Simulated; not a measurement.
# K2MnN2, revPBE0: a self-consistent calculation at fixed positions

Program: an electronic-structure code (development build), plane waves with its own PAW datasets. The cell is a known structure type with other elements put in, at an estimated volume. It was generated, and needn't be a real material.

## Input

Lengths are in Å, energies in eV and positions fractional. Keys for the starting density, mixing and convergence are left out.

```yaml
crystal:
  lattice:
    - [0.0, 4.04955536, 0.0]
    - [4.04955536, 0.0, 0.0]
    - [2.02477717, 2.02477717, -6.57632634]
  atoms:
    - { symbol: K, position: [0.6574, 0.6574, 0.6852] }
    - { symbol: K, position: [0.3426, 0.3426, 0.3148] }
    - { symbol: Mn, position: [0.0, 0.0, 0.0], spin: 4.5 }
    - { symbol: "N", position: [0.8686, 0.8686, 0.2628] }
    - { symbol: "N", position: [0.1314, 0.1314, 0.7372] }
kpoints:
  mp_grid: { grid: [5, 5, 3], shift: [0, 0, 0] }
magnetization:
  spin_polarized: true
scf:
  occupations: { method: fermi_dirac }
hamiltonian:
  pseudopotentials: { kind: paw }
  xc: revpbe0
basis:
  ecutwfc: 420
```

## Result

- Free energy: -7750.5099 eV per cell, -1550.1020 eV per atom (its zero depends on the PAW datasets)
- Energy extrapolated to zero smearing: -7750.5097 eV per cell
- Valence electrons: 43
- k-points at the start of the run: 24
- Spin: collinear
- Total spin moment of the cell: about 3.0 μB

Electrons near each atom are the smooth valence density's integral over a sphere (radii in Å: K 1.40, Mn 1.40, N 1.02). The spheres may overlap, only waves up to 11 Å⁻¹ are summed, and the values aren't ionic charges. The spin moments are the program's own, from other spheres that don't overlap.

| Atom | Electrons | Spin moment, μB |
|---|---|---|
| K 1 | 7.88 | 0.00 |
| K 2 | 7.88 | 0.00 |
| Mn 3 | 15.33 | 2.76 |
| N 4 | 4.78 | -0.42 |
| N 5 | 4.78 | -0.42 |

Long-wave Fourier components of the smooth valence density, as its integral over the cell times exp(-iG·r), in electrons:

| h k l | d, Å | Re | Im |
|---|---|---|---|
| 0 0 1 | 6.576 | 6.66 | 0.00 |
| 0 1 0 | 3.870 | 10.6 | 0.00 |
| 0 1 1 | 3.870 | 10.6 | 0.00 |
| 1 0 0 | 3.870 | 10.6 | 0.00 |
| 1 0 1 | 3.870 | 10.6 | 0.00 |
| 0 0 2 | 3.288 | -4.33 | 0.00 |
| 0 1 2 | 2.975 | 14.7 | 0.00 |
| 0 1 -1 | 2.975 | 14.7 | 0.00 |
| 1 0 2 | 2.975 | 14.7 | 0.00 |
| 1 0 -1 | 2.975 | 14.7 | 0.00 |
| 1 1 1 | 2.864 | 26.4 | 0.00 |
| 1 -1 0 | 2.864 | 26.4 | 0.00 |
| 1 1 0 | 2.625 | 5.34 | 0.00 |
| 1 1 2 | 2.625 | 5.34 | 0.00 |

This state isn't known to be the ground state.
